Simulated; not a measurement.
# O7As2Mg2, a composed functional: a self-consistent calculation at fixed positions

Program: an electronic-structure code (development build), plane waves with its own PAW datasets. The cell is strained, with displaced atoms. It was generated, and needn't be a real material.

## Input

Lengths are in Å, energies in eV and positions fractional. Keys for the starting density, mixing and convergence are left out.

```yaml
crystal:
  lattice:
    - [3.259408, 4.267314, -0.016434]
    - [3.190585, -4.214048, -0.00145]
    - [1.131418, 0.017381, -4.721894]
  atoms:
    - { symbol: O, position: [0.380359, 0.063406, 0.307449] }
    - { symbol: O, position: [0.951018, 0.607051, 0.685588] }
    - { symbol: O, position: [0.601421, 0.916301, 0.697237] }
    - { symbol: O, position: [0.063451, 0.372815, 0.314991] }
    - { symbol: As, position: [0.250311, 0.244746, 0.094618] }
    - { symbol: As, position: [0.766004, 0.769042, 0.890798] }
    - { symbol: O, position: [0.401006, 0.396786, 0.767413] }
    - { symbol: O, position: [0.600884, 0.575541, 0.237588] }
    - { symbol: O, position: [0.035179, 0.013488, 0.983275] }
    - { symbol: Mg, position: [0.311891, 0.68266, 0.517002] }
    - { symbol: Mg, position: [0.672813, 0.283519, 0.524748] }
kpoints:
  mp_grid: { grid: [4, 4, 4], shift: [0.0, 0.0, 0.0] }
magnetization:
  spin_polarized: false
scf:
  occupations: { method: fermi_dirac }
  lower_state_search: "off"
hamiltonian:
  pseudopotentials: { kind: paw }
  xc: { exchange: r2scan, correlation: pbe }
basis:
  ecutwfc: 500
```

## Result

- Free energy: -17564.6173 eV per cell, -1596.7834 eV per atom (its zero depends on the PAW datasets)
- Energy extrapolated to zero smearing: -17564.6173 eV per cell
- Valence electrons: 92
- k-points at the start of the run: 36
- Spin: not polarised

Electrons near each atom are the smooth valence density's integral over a sphere (radii in Å: O 0.95, As 1.40, Mg 1.40). The spheres may overlap, only waves up to 11 Å⁻¹ are summed, and the values aren't ionic charges.

| Atom | Electrons |
|---|---|
| O 1 | 5.90 |
| O 2 | 5.80 |
| O 3 | 5.94 |
| O 4 | 5.85 |
| As 5 | 17.12 |
| As 6 | 15.94 |
| O 7 | 5.95 |
| O 8 | 5.76 |
| O 9 | 5.97 |
| Mg 10 | 9.72 |
| Mg 11 | 9.63 |

Long-wave Fourier components of the smooth valence density, as the integral over the cell of the density times exp(-iG·r), in electrons:

| h k l | d, Å | Re | Im |
|---|---|---|---|
| 1 0 0 | 5.077 | -7.50 | -2.60 |
| 0 1 0 | 5.005 | -5.48 | -1.83 |
| 0 0 1 | 4.719 | 1.26 | 3.56 |
| 1 -1 0 | 4.240 | 18.1 | -0.70 |
| 1 0 1 | 3.846 | -6.43 | -0.97 |
| 0 1 1 | 3.805 | -7.68 | -0.34 |
| 1 0 -1 | 3.165 | 24.8 | -1.00 |
| 1 -1 1 | 3.159 | 33.6 | -2.43 |
| 0 1 -1 | 3.153 | 25.6 | -0.97 |
| 1 -1 -1 | 3.149 | 36.0 | -0.71 |
| 1 1 0 | 3.134 | -15.5 | 1.67 |
| 1 1 1 | 2.951 | -33.1 | -0.80 |
| 2 -1 0 | 2.592 | 7.03 | -0.96 |
| 1 -2 0 | 2.562 | 8.67 | -0.42 |

This state isn't known to be the ground state.
